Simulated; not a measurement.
# Cu2S2Nb2, HSE06: a self-consistent calculation at fixed positions

Program: an electronic-structure code (development build), plane waves with its own PAW datasets. The cell is a known structure type with other elements put in, at an estimated volume. It was generated, and needn't be a real material.

## Input

Lengths are in Å, energies in eV and positions fractional. Keys for the starting density, mixing and convergence are left out.

```yaml
crystal:
  lattice:
    - [3.61888902, 0.0, 0.0]
    - [0.0, 3.61888902, 0.0]
    - [0.0, 0.0, 6.58202787]
  atoms:
    - { symbol: Cu, position: [0.75, 0.25, 0.0], spin: 1.0 }
    - { symbol: Cu, position: [0.25, 0.75, 0.0], spin: 1.0 }
    - { symbol: S, position: [0.25, 0.25, 0.6449] }
    - { symbol: S, position: [0.75, 0.75, 0.3551] }
    - { symbol: Nb, position: [0.25, 0.25, 0.22864], spin: 1.0 }
    - { symbol: Nb, position: [0.75, 0.75, 0.77136], spin: 1.0 }
kpoints:
  mp_grid: { grid: [3, 3, 2], shift: [0, 0, 0] }
magnetization:
  spin_polarized: true
scf:
  occupations: { method: fermi_dirac }
hamiltonian:
  pseudopotentials: { kind: paw }
  xc: hse06
basis:
  ecutwfc: 420
```

## Result

The hybrid ran on the mesh above. Its free energy and density were then corrected to a 5×5×3 mesh, by adding the change that a PBE run showed between the two meshes.

- Free energy: -24160.7288 eV per cell, -4026.7881 eV per atom (its zero depends on the PAW datasets)
- Valence electrons: 76
- k-points at the start of the run: 6
- Spin: collinear
- Total spin moment of the cell: about 1.5 μB

Electrons near each atom are the smooth valence density's integral over a sphere (radii in Å: Cu 1.40, S 1.32, Nb 1.40). The spheres may overlap, only waves up to 11 Å⁻¹ are summed, and the values aren't ionic charges. The spin moments are the program's own, from other spheres that don't overlap.

| Atom | Electrons | Spin moment, μB |
|---|---|---|
| Cu 1 | 19.53 | 0.07 |
| Cu 2 | 19.53 | 0.07 |
| S 3 | 5.42 | 0.03 |
| S 4 | 5.42 | 0.03 |
| Nb 5 | 11.57 | 0.39 |
| Nb 6 | 11.57 | 0.39 |

Long-wave Fourier components of the smooth valence density, as its integral over the cell times exp(-iG·r), in electrons:

| h k l | d, Å | Re | Im |
|---|---|---|---|
| 0 0 1 | 6.582 | 32.5 | 0.00 |
| 0 0 2 | 3.291 | 14.7 | 0.00 |
| 0 1 1 | 3.171 | -9.68 | 0.00 |
| 0 1 -1 | 3.171 | 9.68 | 0.00 |
| 1 0 1 | 3.171 | -9.68 | 0.00 |
| 1 0 -1 | 3.171 | 9.68 | 0.00 |
| 1 1 0 | 2.559 | 12.0 | 0.00 |
| 1 -1 0 | 2.559 | -12.0 | 0.00 |
| 0 1 2 | 2.435 | -5.98 | 0.00 |
| 0 1 -2 | 2.435 | 5.98 | 0.00 |
| 1 0 2 | 2.435 | -5.98 | 0.00 |
| 1 0 -2 | 2.435 | 5.98 | 0.00 |
| 1 1 1 | 2.385 | 26.4 | 0.00 |
| 1 1 -1 | 2.385 | 26.4 | 0.00 |

This state isn't known to be the ground state.
